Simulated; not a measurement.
# O8Li2Fe2P2, r2SCAN: a self-consistent calculation at fixed positions

Program: an electronic-structure code (development build), plane waves with its own PAW datasets. The cell is strained, with displaced atoms. It was generated, and needn't be a real material.

## Input

Lengths are in Å, energies in eV and positions fractional. Keys for the starting density, mixing and convergence are left out.

```yaml
crystal:
  lattice:
    - [2.538766, 4.045325, 0.005106]
    - [2.699857, -4.153083, -0.059597]
    - [0.060759, -0.04826, -6.260545]
  atoms:
    - { symbol: O, position: [0.734078, 0.745591, 0.759249] }
    - { symbol: O, position: [0.280905, 0.21228, 0.262923] }
    - { symbol: O, position: [0.742585, 0.6803, 0.223975] }
    - { symbol: O, position: [0.231397, 0.298313, 0.736747] }
    - { symbol: Li, position: [0.685071, 0.312392, 0.766523] }
    - { symbol: Li, position: [0.29858, 0.633998, 0.252482] }
    - { symbol: Fe, position: [0.965495, 0.972819, 0.999987] }
    - { symbol: Fe, position: [0.008335, 0.029209, 0.498229] }
    - { symbol: P, position: [0.370875, 0.657155, 0.730074] }
    - { symbol: P, position: [0.662314, 0.376898, 0.204099] }
    - { symbol: O, position: [0.232161, 0.78571, 0.950158] }
    - { symbol: O, position: [0.80079, 0.241629, 0.45229] }
    - { symbol: O, position: [0.757199, 0.254828, 0.043105] }
    - { symbol: O, position: [0.265809, 0.765434, 0.533999] }
kpoints:
  mp_grid: { grid: [4, 4, 3], shift: [0.5, 0.5, 0.0] }
magnetization:
  spin_polarized: false
scf:
  occupations: { method: fermi_dirac }
  lower_state_search: "off"
hamiltonian:
  pseudopotentials: { kind: paw }
  xc: r2scan
basis:
  ecutwfc: 500
```

## Result

- Free energy: -15450.6265 eV per cell, -1103.6162 eV per atom (its zero depends on the PAW datasets)
- Energy extrapolated to zero smearing: -15450.6139 eV per cell
- Valence electrons: 96
- k-points at the start of the run: 24
- Spin: not polarised

Electrons near each atom are the smooth valence density's integral over a sphere (radii in Å: O 0.95, Li 1.40, Fe 1.40, P 1.39). The spheres may overlap, only waves up to 11 Å⁻¹ are summed, and the values aren't ionic charges.

| Atom | Electrons |
|---|---|
| O 1 | 5.89 |
| O 2 | 5.84 |
| O 3 | 6.12 |
| O 4 | 5.86 |
| Li 5 | 3.50 |
| Li 6 | 3.38 |
| Fe 7 | 16.10 |
| Fe 8 | 16.35 |
| P 9 | 8.36 |
| P 10 | 9.84 |
| O 11 | 5.77 |
| O 12 | 5.79 |
| O 13 | 6.17 |
| O 14 | 5.96 |

Long-wave Fourier components of the smooth valence density, as its integral over the cell times exp(-iG·r), in electrons:

| h k l | d, Å | Re | Im |
|---|---|---|---|
| 0 0 1 | 6.259 | 0.93 | -0.24 |
| 0 1 0 | 4.493 | 19.6 | -0.56 |
| 1 0 0 | 4.333 | 22.2 | 2.26 |
| 1 -1 0 | 4.096 | 21.2 | 1.19 |
| 0 1 1 | 3.694 | -6.37 | 5.65 |
| 0 1 -1 | 3.608 | 5.37 | 4.70 |
| 1 0 1 | 3.577 | 3.93 | 6.64 |
| 1 0 -1 | 3.549 | -5.43 | 6.33 |
| 1 -1 -1 | 3.451 | 5.92 | -5.57 |
| 1 -1 1 | 3.404 | -5.25 | -5.32 |
| 0 0 2 | 3.130 | 14.5 | -0.58 |
| 1 1 0 | 2.617 | 25.6 | -2.74 |
| 0 1 2 | 2.599 | 27.3 | 2.26 |
| 1 0 2 | 2.547 | 26.2 | 2.92 |

This state isn't known to be the ground state.
